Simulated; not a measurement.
# Ca4GeHgCu2, PBE: a self-consistent calculation at fixed positions

Program: an electronic-structure code (development build), plane waves with its own PAW datasets. The cell is a known structure type with other elements put in, at an estimated volume. It was generated, and needn't be a real material.

## Input

Lengths are in Å, energies in eV and positions fractional. Keys for the starting density, mixing and convergence are left out.

```yaml
crystal:
  lattice:
    - [0.0, 5.690527, 0.0]
    - [5.690527, 0.0, 0.0]
    - [2.845263, 2.845263, -5.466371]
  atoms:
    - { symbol: Ca, position: [0.4, 0.4, 0.7358] }
    - { symbol: Ca, position: [0.6, 0.1358, 0.2642] }
    - { symbol: Ca, position: [0.8642, 0.8642, 0.7358] }
    - { symbol: Ca, position: [0.1358, 0.6, 0.2642] }
    - { symbol: Ge, position: [0.5, 0.5, 0.0] }
    - { symbol: Hg, position: [0.0, 0.0, 0.0] }
    - { symbol: Cu, position: [0.75, 0.25, 0.5] }
    - { symbol: Cu, position: [0.25, 0.75, 0.5] }
kpoints:
  mp_grid: { grid: [4, 4, 4], shift: [0.0, 0.0, 0.0] }
magnetization:
  spin_polarized: false
scf:
  occupations: { method: methfessel_paxton, width: 0.103 }
  lower_state_search: "off"
hamiltonian:
  pseudopotentials: { kind: paw }
  xc: pbe
basis:
  ecutwfc: 420
```

## Result

- Free energy: -38616.5858 eV per cell, -4827.0732 eV per atom (its zero depends on the PAW datasets)
- Energy extrapolated to zero smearing: -38616.5850 eV per cell
- Valence electrons: 112
- k-points at the start of the run: 13
- Spin: not polarised

Electrons near each atom are the smooth valence density's integral over a sphere (radii in Å: Ca 1.40, Ge 1.40, Hg 1.40, Cu 1.40). The spheres may overlap, only waves up to 11 Å⁻¹ are summed, and the values aren't ionic charges.

| Atom | Electrons |
|---|---|
| Ca 1 | 8.96 |
| Ca 2 | 8.96 |
| Ca 3 | 8.96 |
| Ca 4 | 8.96 |
| Ge 5 | 13.40 |
| Hg 6 | 18.76 |
| Cu 7 | 18.68 |
| Cu 8 | 18.68 |

Long-wave Fourier components of the smooth valence density, as its integral over the cell times exp(-iG·r), in electrons:

| h k l | d, Å | Re | Im |
|---|---|---|---|
| 0 0 1 | 5.466 | -8.14 | 0.00 |
| 1 0 1 | 5.048 | 2.10 | 0.00 |
| 0 1 0 | 5.048 | 2.10 | 0.00 |
| 0 1 1 | 5.048 | 2.10 | 0.00 |
| 1 0 0 | 5.048 | 2.10 | 0.00 |
| 1 1 1 | 4.024 | -5.72 | 0.00 |
| 1 -1 0 | 4.024 | -5.72 | 0.00 |
| 1 1 0 | 3.240 | 53.7 | 23.4 |
| 1 1 2 | 3.240 | 53.7 | -23.4 |
| 1 -1 1 | 3.240 | 53.7 | 23.4 |
| 1 -1 -1 | 3.240 | 53.7 | -23.4 |
| 0 1 2 | 3.069 | 4.84 | 0.00 |
| 0 1 -1 | 3.069 | 4.84 | 0.00 |
| 1 0 2 | 3.069 | 4.84 | 0.00 |

This state isn't known to be the ground state.
